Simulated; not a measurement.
# In2P2Tm, r2SCAN +U: a self-consistent calculation at fixed positions

Program: an electronic-structure code (development build), plane waves with its own PAW datasets. The cell is a known structure type with other elements put in, then strained and with its atoms displaced. It was generated, and needn't be a real material.

## Input

Lengths are in Å, energies in eV and positions fractional. Keys for the starting density, mixing and convergence are left out.

```yaml
crystal:
  lattice:
    - [-0.073231, 4.067668, 0.020957]
    - [4.490759, -0.073231, 0.027434]
    - [2.175359, 1.971701, -5.349677]
  atoms:
    - { symbol: In, position: [0.722309, 0.24901, 0.503229] }
    - { symbol: In, position: [0.241216, 0.782245, 0.480928] }
    - { symbol: P, position: [0.363443, 0.352628, 0.249541] }
    - { symbol: P, position: [0.598433, 0.610077, 0.766843] }
    - { symbol: Tm, position: [0.017295, 0.987897, 0.995416] }
kpoints:
  mp_grid: { grid: [5, 4, 4], shift: [0.0, 0.0, 0.0] }
magnetization:
  spin_polarized: false
scf:
  occupations: { method: fermi_dirac }
hamiltonian:
  pseudopotentials: { kind: paw }
  xc: r2scan
  hubbard:
    projectors: all-electron-ortho-atomic
    sites: [{ species: In, l: d, u_eff: 3.79 }]
basis:
  ecutwfc: 500
```

## Result

- Free energy: -25663.1081 eV per cell, -5132.6216 eV per atom (its zero depends on the PAW datasets)
- Energy extrapolated to zero smearing: -25662.9607 eV per cell
- Valence electrons: 59
- k-points at the start of the run: 42
- Spin: not polarised

Electrons near each atom are the smooth valence density's integral over a sphere (radii in Å: In 1.40, P 1.39, Tm 1.40). The spheres may overlap, only waves up to 11 Å⁻¹ are summed, and the values aren't ionic charges.

| Atom | Electrons |
|---|---|
| In 1 | 11.83 |
| In 2 | 11.83 |
| P 3 | 4.82 |
| P 4 | 4.67 |
| Tm 5 | 20.88 |

Eigenvalues of the Hubbard occupation matrices (for one spin):

- In 1 4d: 0.99 1.00 1.00 1.00 1.00
- In 2 4d: 1.00 1.00 1.00 1.00 1.00

Long-wave Fourier components of the smooth valence density, as its integral over the cell times exp(-iG·r), in electrons:

| h k l | d, Å | Re | Im |
|---|---|---|---|
| 0 0 1 | 5.373 | -0.98 | -0.50 |
| 0 1 0 | 4.160 | 16.3 | 0.72 |
| 0 1 1 | 4.123 | 13.1 | 1.66 |
| 1 0 0 | 3.816 | 12.6 | -2.55 |
| 1 0 1 | 3.790 | 13.6 | -1.74 |
| 1 -1 0 | 3.066 | 4.44 | -6.23 |
| 1 1 1 | 2.963 | 4.26 | -0.41 |
| 0 1 -1 | 2.817 | 14.9 | 1.44 |
| 0 1 2 | 2.783 | 16.3 | 2.03 |
| 1 0 -1 | 2.701 | 18.3 | -1.61 |
| 0 0 2 | 2.687 | 25.4 | 2.51 |
| 1 0 2 | 2.674 | 17.7 | -0.49 |
| 1 -1 1 | 2.664 | 27.4 | 1.19 |
| 1 -1 -1 | 2.662 | 28.0 | -0.89 |

This state isn't known to be the ground state.
